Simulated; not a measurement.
# Lu2, revPBE: a self-consistent calculation at fixed positions

Program: an electronic-structure code (development build), plane waves with its own PAW datasets. The system is an isolated atom, molecule or cluster in a periodic box.

## Input

Lengths are in Å, energies in eV and positions fractional. Keys for the starting density, mixing and convergence are left out.

```yaml
crystal:
  lattice:
    - [11.795302, 0.0, 0.0]
    - [0.0, 10.417755, 0.0]
    - [0.0, 0.0, 15.771855]
  atoms:
    - { symbol: Lu, position: [0.961722, 0.408142, 0.91153] }
    - { symbol: Lu, position: [0.983345, 0.304263, 0.192072] }
kpoints:
  mp_grid: { grid: [1, 1, 1], shift: [0.0, 0.0, 0.0] }
magnetization:
  spin_polarized: false
scf:
  occupations: { method: cold, width: 0.0981 }
  lower_state_search: "off"
hamiltonian:
  pseudopotentials: { kind: paw }
  xc: revpbe
basis:
  ecutwfc: 420
```

## Result

- Free energy: -29474.7852 eV per cell, -14737.3926 eV per atom (its zero depends on the PAW datasets)
- Energy extrapolated to zero smearing: -29474.7748 eV per cell
- Valence electrons: 50
- k-points at the start of the run: 1
- Spin: not polarised

Electrons near each atom are the smooth valence density's integral over a sphere (radii in Å: Lu 1.40). The spheres may overlap, only waves up to 11 Å⁻¹ are summed, and the values aren't ionic charges.

| Atom | Electrons |
|---|---|
| Lu 1 | 22.64 |
| Lu 2 | 22.64 |

Long-wave Fourier components of the smooth valence density, as its integral over the cell times exp(-iG·r), in electrons:

| h k l | d, Å | Re | Im |
|---|---|---|---|
| 0 0 1 | 15.772 | 29.6 | -9.98 |
| 1 0 0 | 11.795 | 47.4 | 8.27 |
| 0 1 0 | 10.418 | -28.0 | -35.6 |
| 1 0 1 | 9.446 | 27.3 | -4.21 |
| 1 0 -1 | 9.446 | 28.7 | 15.6 |
| 0 1 1 | 8.693 | -33.4 | -21.8 |
| 0 1 -1 | 8.693 | -5.63 | -15.8 |
| 0 0 2 | 7.886 | -6.93 | 5.28 |
| 1 1 0 | 7.808 | -21.3 | -39.4 |
| 1 -1 0 | 7.808 | -31.9 | 28.6 |
| 1 1 1 | 6.998 | -27.1 | -25.3 |
| 1 1 -1 | 6.998 | -3.23 | -18.9 |
| 1 -1 1 | 6.998 | -6.59 | 11.7 |
| 1 -1 -1 | 6.998 | -37.0 | 15.9 |

This state isn't known to be the ground state.
